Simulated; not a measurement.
# Cs2F6Sb, r2SCAN: a self-consistent calculation at fixed positions

Program: an electronic-structure code (development build), plane waves with its own PAW datasets. The cell is a known structure type with other elements put in, at an estimated volume. It was generated, and needn't be a real material.

## Input

Lengths are in Å, energies in eV and positions fractional. Keys for the starting density, mixing and convergence are left out.

```yaml
crystal:
  lattice:
    - [6.107005, 0.0, 0.0]
    - [-3.053503, 5.288824, 0.0]
    - [0.0, 0.0, 5.026212]
  atoms:
    - { symbol: Cs, position: [0.3333, 0.6667, 0.695] }
    - { symbol: Cs, position: [0.6667, 0.3333, 0.305] }
    - { symbol: F, position: [0.144, 0.856, 0.213] }
    - { symbol: F, position: [0.144, 0.288, 0.213] }
    - { symbol: F, position: [0.712, 0.856, 0.213] }
    - { symbol: F, position: [0.856, 0.144, 0.787] }
    - { symbol: F, position: [0.288, 0.144, 0.787] }
    - { symbol: F, position: [0.856, 0.712, 0.787] }
    - { symbol: Sb, position: [0.0, 0.0, 0.0] }
kpoints:
  mp_grid: { grid: [4, 4, 4], shift: [0.0, 0.0, 0.0] }
magnetization:
  spin_polarized: false
scf:
  occupations: { method: fermi_dirac }
  lower_state_search: "off"
hamiltonian:
  pseudopotentials: { kind: paw }
  xc: r2scan
basis:
  ecutwfc: 500
```

## Result

- Free energy: -22734.5575 eV per cell, -2526.0619 eV per atom (its zero depends on the PAW datasets)
- Energy extrapolated to zero smearing: -22734.5105 eV per cell
- Valence electrons: 75
- k-points at the start of the run: 24
- Spin: not polarised

Electrons near each atom are the smooth valence density's integral over a sphere (radii in Å: Cs 1.40, F 0.96, Sb 1.40). The spheres may overlap, only waves up to 11 Å⁻¹ are summed, and the values aren't ionic charges.

| Atom | Electrons |
|---|---|
| Cs 1 | 6.70 |
| Cs 2 | 6.70 |
| F 3 | 6.82 |
| F 4 | 6.82 |
| F 5 | 6.82 |
| F 6 | 6.82 |
| F 7 | 6.82 |
| F 8 | 6.82 |
| Sb 9 | 14.89 |

Long-wave Fourier components of the smooth valence density, as its integral over the cell times exp(-iG·r), in electrons:

| h k l | d, Å | Re | Im |
|---|---|---|---|
| 1 0 0 | 5.289 | 19.0 | 0.00 |
| 0 1 0 | 5.289 | 19.0 | 0.00 |
| 1 -1 0 | 5.289 | 19.0 | 0.00 |
| 0 0 1 | 5.026 | 16.7 | 0.00 |
| 0 1 1 | 3.643 | 14.3 | 0.00 |
| 0 1 -1 | 3.643 | 13.8 | 0.00 |
| 1 0 1 | 3.643 | 13.8 | 0.00 |
| 1 0 -1 | 3.643 | 14.3 | 0.00 |
| 1 -1 1 | 3.643 | 14.3 | 0.00 |
| 1 -1 -1 | 3.643 | 13.8 | 0.00 |
| 1 1 0 | 3.054 | 5.90 | 0.00 |
| 1 -2 0 | 3.054 | 5.90 | 0.00 |
| 2 -1 0 | 3.054 | 5.90 | 0.00 |
| 2 0 0 | 2.644 | -8.26 | 0.00 |

This state isn't known to be the ground state.
